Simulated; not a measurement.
# K4N4C4S4, a composed functional: a self-consistent calculation at fixed positions

Program: an electronic-structure code (development build), plane waves with its own PAW datasets. The cell is a slab in vacuum. It was generated, and needn't be a real material.

## Input

Lengths are in Å, energies in eV and positions fractional. Keys for the starting density, mixing and convergence are left out.

```yaml
crystal:
  lattice:
    - [6.545205, 0.0, 0.0]
    - [-0.071651, -9.79997, 0.0]
    - [0.0, 0.0, 12.609156]
  atoms:
    - { symbol: K, position: [0.751374, 0.050407, 0.046613] }
    - { symbol: K, position: [0.251694, 0.582111, 0.077221] }
    - { symbol: K, position: [0.249873, 0.30395, 0.268009] }
    - { symbol: K, position: [0.754595, 0.772164, 0.240559] }
    - { symbol: "N", position: [0.404669, 0.574512, 0.286387] }
    - { symbol: "N", position: [0.904312, 0.50452, 0.221793] }
    - { symbol: "N", position: [0.097266, 0.857774, 0.092334] }
    - { symbol: "N", position: [0.601077, 0.783318, 0.030375] }
    - { symbol: C, position: [0.27731, 0.627487, 0.329658] }
    - { symbol: C, position: [0.777877, 0.449585, 0.176603] }
    - { symbol: C, position: [0.220174, 0.910953, 0.141349] }
    - { symbol: C, position: [0.718665, 0.169153, 0.36703] }
    - { symbol: S, position: [0.097545, 0.270097, 0.016503] }
    - { symbol: S, position: [0.59371, 0.370565, 0.103809] }
    - { symbol: S, position: [0.412578, 0.98637, 0.210491] }
    - { symbol: S, position: [0.904911, 0.089214, 0.298034] }
kpoints:
  mp_grid: { grid: [3, 2, 1], shift: [0.0, 0.0, 0.0] }
magnetization:
  spin_polarized: false
scf:
  occupations: { method: fermi_dirac, width: 0.0137 }
  lower_state_search: "off"
hamiltonian:
  pseudopotentials: { kind: paw }
  xc: { exchange: { pbe: 0.85, rpbe: 0.15 }, correlation: lyp }
basis:
  ecutwfc: 420
```

## Result

- Free energy: -12310.8119 eV per cell, -769.4257 eV per atom (its zero depends on the PAW datasets)
- Energy extrapolated to zero smearing: -12310.7877 eV per cell
- Valence electrons: 96
- k-points at the start of the run: 4
- Spin: not polarised

Electrons near each atom are the smooth valence density's integral over a sphere (radii in Å: K 1.40, N 1.02, C 1.06, S 1.32). The spheres may overlap, only waves up to 11 Å⁻¹ are summed, and the values aren't ionic charges.

| Atom | Electrons |
|---|---|
| K 1 | 7.83 |
| K 2 | 7.82 |
| K 3 | 7.82 |
| K 4 | 7.82 |
| N 5 | 5.42 |
| N 6 | 5.38 |
| N 7 | 5.37 |
| N 8 | 4.18 |
| C 9 | 4.64 |
| C 10 | 4.91 |
| C 11 | 4.91 |
| C 12 | 3.38 |
| S 13 | 4.93 |
| S 14 | 5.50 |
| S 15 | 5.53 |
| S 16 | 5.42 |

Long-wave Fourier components of the smooth valence density, as the integral over the cell of the density times exp(-iG·r), in electrons:

| h k l | d, Å | Re | Im |
|---|---|---|---|
| 0 0 1 | 12.609 | 33.7 | -64.5 |
| 0 1 0 | 9.800 | -1.87 | 1.14 |
| 0 1 1 | 7.738 | 4.17 | 7.93 |
| 0 1 -1 | 7.738 | -0.10 | -0.67 |
| 1 0 0 | 6.545 | -0.04 | -0.16 |
| 0 0 2 | 6.305 | -13.8 | -20.3 |
| 1 0 1 | 5.809 | 0.19 | 0.92 |
| 1 0 -1 | 5.809 | 2.13 | -0.70 |
| 1 -1 0 | 5.461 | 1.54 | 16.6 |
| 1 1 0 | 5.425 | 3.98 | 6.26 |
| 0 1 2 | 5.302 | 14.0 | -1.37 |
| 0 1 -2 | 5.302 | 0.27 | -1.32 |
| 1 -1 1 | 5.011 | 3.83 | 1.89 |
| 1 -1 -1 | 5.011 | -6.52 | 6.67 |

This state isn't known to be the ground state.
